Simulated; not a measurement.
# Pb2Ga4O8, a composed functional: a self-consistent calculation at fixed positions

Program: an electronic-structure code (development build), plane waves with its own PAW datasets. The cell is strained, with displaced atoms. It was generated, and needn't be a real material.

## Input

Lengths are in Å, energies in eV and positions fractional. Keys for the starting density, mixing and convergence are left out.

```yaml
crystal:
  lattice:
    - [2.856409, -0.00287, 4.683622]
    - [-0.050335, 8.61625, 0.026106]
    - [-2.568572, 0.028751, 4.708192]
  atoms:
    - { symbol: Pb, position: [0.053768, 0.249021, 0.972132] }
    - { symbol: Pb, position: [0.948429, 0.752102, 0.024055] }
    - { symbol: Ga, position: [0.350193, 0.046712, 0.361188] }
    - { symbol: Ga, position: [0.653298, 0.951536, 0.713829] }
    - { symbol: Ga, position: [0.660026, 0.552206, 0.707726] }
    - { symbol: Ga, position: [0.347329, 0.444848, 0.363243] }
    - { symbol: O, position: [0.366278, 0.06501, 0.007971] }
    - { symbol: O, position: [0.363757, 0.441303, 0.995457] }
    - { symbol: O, position: [0.008116, 0.99835, 0.669052] }
    - { symbol: O, position: [0.002645, 0.5013, 0.669803] }
    - { symbol: O, position: [0.642883, 0.843038, 0.368482] }
    - { symbol: O, position: [0.641976, 0.568152, 0.357925] }
    - { symbol: O, position: [0.621023, 0.751852, 0.858286] }
    - { symbol: O, position: [0.383213, 0.250514, 0.482605] }
kpoints:
  mp_grid: { grid: [4, 2, 4], shift: [0.5, 0.0, 0.0] }
magnetization:
  spin_polarized: false
scf:
  occupations: { method: gaussian, width: 0.0689 }
  lower_state_search: "off"
hamiltonian:
  pseudopotentials: { kind: paw }
  xc: { exchange: { rpw86: 0.82, b88: 0.18 }, correlation: pbe }
basis:
  ecutwfc: 420
```

## Result

- Free energy: -43784.2507 eV per cell, -3127.4465 eV per atom (its zero depends on the PAW datasets)
- Energy extrapolated to zero smearing: -43784.2507 eV per cell
- Valence electrons: 128
- k-points at the start of the run: 16
- Spin: not polarised

Electrons near each atom are the smooth valence density's integral over a sphere (radii in Å: Pb 1.40, Ga 1.40, O 0.95). The spheres may overlap, only waves up to 11 Å⁻¹ are summed, and the values aren't ionic charges.

| Atom | Electrons |
|---|---|
| Pb 1 | 11.83 |
| Pb 2 | 12.15 |
| Ga 3 | 12.73 |
| Ga 4 | 12.82 |
| Ga 5 | 13.09 |
| Ga 6 | 13.02 |
| O 7 | 5.70 |
| O 8 | 5.69 |
| O 9 | 5.71 |
| O 10 | 5.71 |
| O 11 | 5.64 |
| O 12 | 5.67 |
| O 13 | 5.73 |
| O 14 | 5.72 |

Long-wave Fourier components of the smooth valence density, as the integral over the cell of the density times exp(-iG·r), in electrons:

| h k l | d, Å | Re | Im |
|---|---|---|---|
| 0 1 0 | 8.616 | -1.71 | 3.05 |
| 1 0 0 | 4.750 | -15.8 | 0.29 |
| 1 0 1 | 4.696 | -2.33 | 9.66 |
| 0 0 1 | 4.644 | -2.16 | 9.59 |
| 0 2 0 | 4.308 | 22.7 | 1.43 |
| 1 -1 0 | 4.173 | 32.7 | -0.68 |
| 1 1 0 | 4.147 | -31.2 | -2.63 |
| 1 1 1 | 4.134 | 7.77 | -1.90 |
| 1 -1 1 | 4.113 | -11.7 | 2.57 |
| 0 1 1 | 4.111 | -6.51 | 4.06 |
| 0 1 -1 | 4.066 | 9.49 | 1.68 |
| 1 -2 0 | 3.203 | -20.7 | -3.26 |
| 1 2 1 | 3.184 | -35.8 | 5.01 |
| 1 2 0 | 3.179 | -20.4 | -4.52 |

This state isn't known to be the ground state.
